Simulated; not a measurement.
# Co2CaF8Hf, r2SCAN: a self-consistent calculation at fixed positions

Program: an electronic-structure code (development build), plane waves with its own PAW datasets. The cell is a known structure type with other elements put in, then strained and with its atoms displaced. It was generated, and needn't be a real material.

## Input

Lengths are in Å, energies in eV and positions fractional. Keys for the starting density, mixing and convergence are left out.

```yaml
crystal:
  lattice:
    - [0.075946, 5.183166, -0.040422]
    - [5.130589, 0.075946, 0.096792]
    - [2.503517, 2.671214, -5.241297]
  atoms:
    - { symbol: Co, position: [0.488814, 0.500914, 0.010886] }
    - { symbol: Ca, position: [0.003362, 0.989989, 0.996343] }
    - { symbol: F, position: [0.580787, 0.699765, 0.165318] }
    - { symbol: F, position: [0.289317, 0.730747, 0.828766] }
    - { symbol: F, position: [0.264955, 0.126643, 0.162476] }
    - { symbol: F, position: [0.8643, 0.440269, 0.81222] }
    - { symbol: F, position: [0.998623, 0.600465, 0.366976] }
    - { symbol: F, position: [0.396122, 0.367379, 0.654201] }
    - { symbol: F, position: [0.631553, 0.032292, 0.342092] }
    - { symbol: F, position: [0.955527, 0.984066, 0.640702] }
    - { symbol: Hf, position: [0.255129, 0.74785, 0.504784] }
    - { symbol: Co, position: [0.741926, 0.228555, 0.513095] }
kpoints:
  mp_grid: { grid: [4, 4, 4], shift: [0.0, 0.0, 0.5] }
magnetization:
  spin_polarized: false
scf:
  occupations: { method: fermi_dirac }
  lower_state_search: "off"
hamiltonian:
  pseudopotentials: { kind: paw }
  xc: r2scan
basis:
  ecutwfc: 500
```

## Result

- Free energy: -34303.6283 eV per cell, -2858.6357 eV per atom (its zero depends on the PAW datasets)
- Energy extrapolated to zero smearing: -34303.4037 eV per cell
- Valence electrons: 126
- k-points at the start of the run: 32
- Spin: not polarised

Electrons near each atom are the smooth valence density's integral over a sphere (radii in Å: Co 1.39, Ca 1.40, F 0.96, Hf 1.40). The spheres may overlap, only waves up to 11 Å⁻¹ are summed, and the values aren't ionic charges.

| Atom | Electrons |
|---|---|
| Co 1 | 17.10 |
| Ca 2 | 8.58 |
| F 3 | 6.82 |
| F 4 | 6.82 |
| F 5 | 6.78 |
| F 6 | 6.79 |
| F 7 | 6.78 |
| F 8 | 6.81 |
| F 9 | 6.81 |
| F 10 | 6.83 |
| Hf 11 | 24.11 |
| Co 12 | 17.05 |

Long-wave Fourier components of the smooth valence density, as its integral over the cell times exp(-iG·r), in electrons:

| h k l | d, Å | Re | Im |
|---|---|---|---|
| 0 0 1 | 5.266 | -17.6 | 1.73 |
| 0 1 0 | 4.680 | -6.74 | 11.0 |
| 1 0 1 | 4.680 | -7.70 | 9.24 |
| 1 0 0 | 4.619 | -9.16 | -9.55 |
| 0 1 1 | 4.542 | -8.27 | -9.67 |
| 1 1 1 | 3.700 | -14.8 | 1.69 |
| 1 -1 0 | 3.591 | -13.3 | 1.31 |
| 1 1 0 | 3.050 | 44.8 | 3.73 |
| 1 -1 1 | 3.021 | 47.2 | -3.53 |
| 1 1 2 | 3.005 | 45.3 | -2.30 |
| 0 1 -1 | 2.950 | -13.8 | 4.39 |
| 1 0 2 | 2.929 | -11.2 | 3.73 |
| 1 -1 -1 | 2.915 | 45.3 | 0.90 |
| 1 0 -1 | 2.884 | -13.0 | -7.07 |

This state isn't known to be the ground state.
